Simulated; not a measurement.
# BrMg, PBE: a self-consistent calculation at fixed positions

Program: an electronic-structure code (development build), plane waves with its own PAW datasets. The cell is a known structure type with other elements put in, then strained and with its atoms displaced. It was generated, and needn't be a real material.

## Input

Lengths are in Å, energies in eV and positions fractional. Keys for the starting density, mixing and convergence are left out.

```yaml
crystal:
  lattice:
    - [3.565194, -0.01296, 0.003836]
    - [-0.01296, 3.553719, -0.056388]
    - [0.003836, -0.056388, 3.517566]
  atoms:
    - { symbol: Br, position: [0.864373, 0.056677, 0.019853] }
    - { symbol: Mg, position: [0.389697, 0.525495, 0.524484] }
kpoints:
  mp_grid: { grid: [5, 5, 5], shift: [0.5, 0.0, 0.0] }
magnetization:
  spin_polarized: false
scf:
  occupations: { method: cold, width: 0.0203 }
  lower_state_search: "off"
hamiltonian:
  pseudopotentials: { kind: paw }
  xc: pbe
basis:
  ecutwfc: 420
```

## Result

- Free energy: -4707.8154 eV per cell, -2353.9077 eV per atom (its zero depends on the PAW datasets)
- Energy extrapolated to zero smearing: -4707.8154 eV per cell
- Valence electrons: 17
- k-points at the start of the run: 63
- Spin: not polarised

Electrons near each atom are the smooth valence density's integral over a sphere (radii in Å: Br 1.40, Mg 1.40). The spheres may overlap, only waves up to 11 Å⁻¹ are summed, and the values aren't ionic charges.

| Atom | Electrons |
|---|---|
| Br 1 | 6.09 |
| Mg 2 | 8.77 |

Long-wave Fourier components of the smooth valence density, as its integral over the cell times exp(-iG·r), in electrons:

| h k l | d, Å | Re | Im |
|---|---|---|---|
| 1 0 0 | 3.565 | -3.36 | -2.03 |
| 0 1 0 | 3.552 | -4.00 | -0.08 |
| 0 0 1 | 3.516 | -3.80 | 0.69 |
| 0 1 -1 | 2.540 | 8.43 | -0.49 |
| 1 -1 0 | 2.526 | 4.96 | 6.71 |
| 1 1 0 | 2.507 | 7.25 | 4.19 |
| 1 0 1 | 2.506 | 6.96 | 4.58 |
| 1 0 -1 | 2.501 | 5.33 | 6.40 |
| 0 1 1 | 2.460 | 7.69 | -2.81 |
| 1 -1 1 | 2.075 | -4.09 | -3.00 |
| 1 1 -1 | 2.062 | -3.83 | -3.21 |
| 1 -1 -1 | 2.028 | -2.91 | -4.14 |
| 1 1 1 | 2.021 | -4.65 | -1.86 |
| 2 0 0 | 1.783 | 0.94 | 5.51 |

This state isn't known to be the ground state.
